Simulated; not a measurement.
# MoS2, r2SCAN: a self-consistent calculation at fixed positions

Program: an electronic-structure code (development build), plane waves with its own PAW datasets. The cell matches entry 9009148 of the Crystallography Open Database, at 1.039 times its volume per atom.

## Input

Lengths are in Å, energies in eV and positions fractional. Keys for the starting density, mixing and convergence are left out.

```yaml
crystal:
  lattice:
    - [1.60008756, 0.92380751, 6.22818891]
    - [-1.60008756, 0.92380751, 6.22818891]
    - [0.0, -1.84762515, 6.22818891]
  atoms:
    - { symbol: Mo, position: [0.0, 0.0, 0.0] }
    - { symbol: S, position: [0.25, 0.25, 0.25] }
    - { symbol: S, position: [0.417, 0.417, 0.417] }
kpoints:
  mp_grid: { grid: [7, 7, 7], shift: [0.5, 0.5, 0.5] }
magnetization:
  spin_polarized: false
scf:
  occupations: { method: fermi_dirac }
  lower_state_search: "off"
hamiltonian:
  pseudopotentials: { kind: paw }
  xc: r2scan
basis:
  ecutwfc: 500
```

## Result

- Free energy: -6782.1472 eV per cell, -2260.7157 eV per atom (its zero depends on the PAW datasets)
- Energy extrapolated to zero smearing: -6782.1471 eV per cell
- Valence electrons: 26
- k-points at the start of the run: 44
- Spin: not polarised

Electrons near each atom are the smooth valence density's integral over a sphere (radii in Å: Mo 1.40, S 1.32). The spheres may overlap, only waves up to 11 Å⁻¹ are summed, and the values aren't ionic charges.

| Atom | Electrons |
|---|---|
| Mo 1 | 12.86 |
| S 2 | 5.47 |
| S 3 | 5.47 |

Long-wave Fourier components of the smooth valence density, as its integral over the cell times exp(-iG·r), in electrons:

| h k l | d, Å | Re | Im |
|---|---|---|---|
| 1 1 1 | 6.228 | 11.9 | 0.00 |
| 2 2 2 | 3.114 | 2.48 | 0.03 |
| 0 0 1 | 2.741 | 5.04 | -3.32 |
| 0 1 0 | 2.741 | 5.04 | -3.32 |
| 1 0 0 | 2.741 | 5.04 | -3.32 |
| 0 1 1 | 2.657 | 5.65 | 1.79 |
| 1 1 0 | 2.657 | 5.65 | 1.79 |
| 1 0 1 | 2.657 | 5.65 | 1.79 |
| 1 2 1 | 2.384 | 6.50 | 1.34 |
| 1 1 2 | 2.384 | 6.50 | 1.34 |
| 2 1 1 | 2.384 | 6.50 | 1.34 |
| 1 2 2 | 2.226 | 6.21 | -1.87 |
| 2 2 1 | 2.226 | 6.21 | -1.87 |
| 2 1 2 | 2.226 | 6.21 | -1.87 |

This state isn't known to be the ground state.
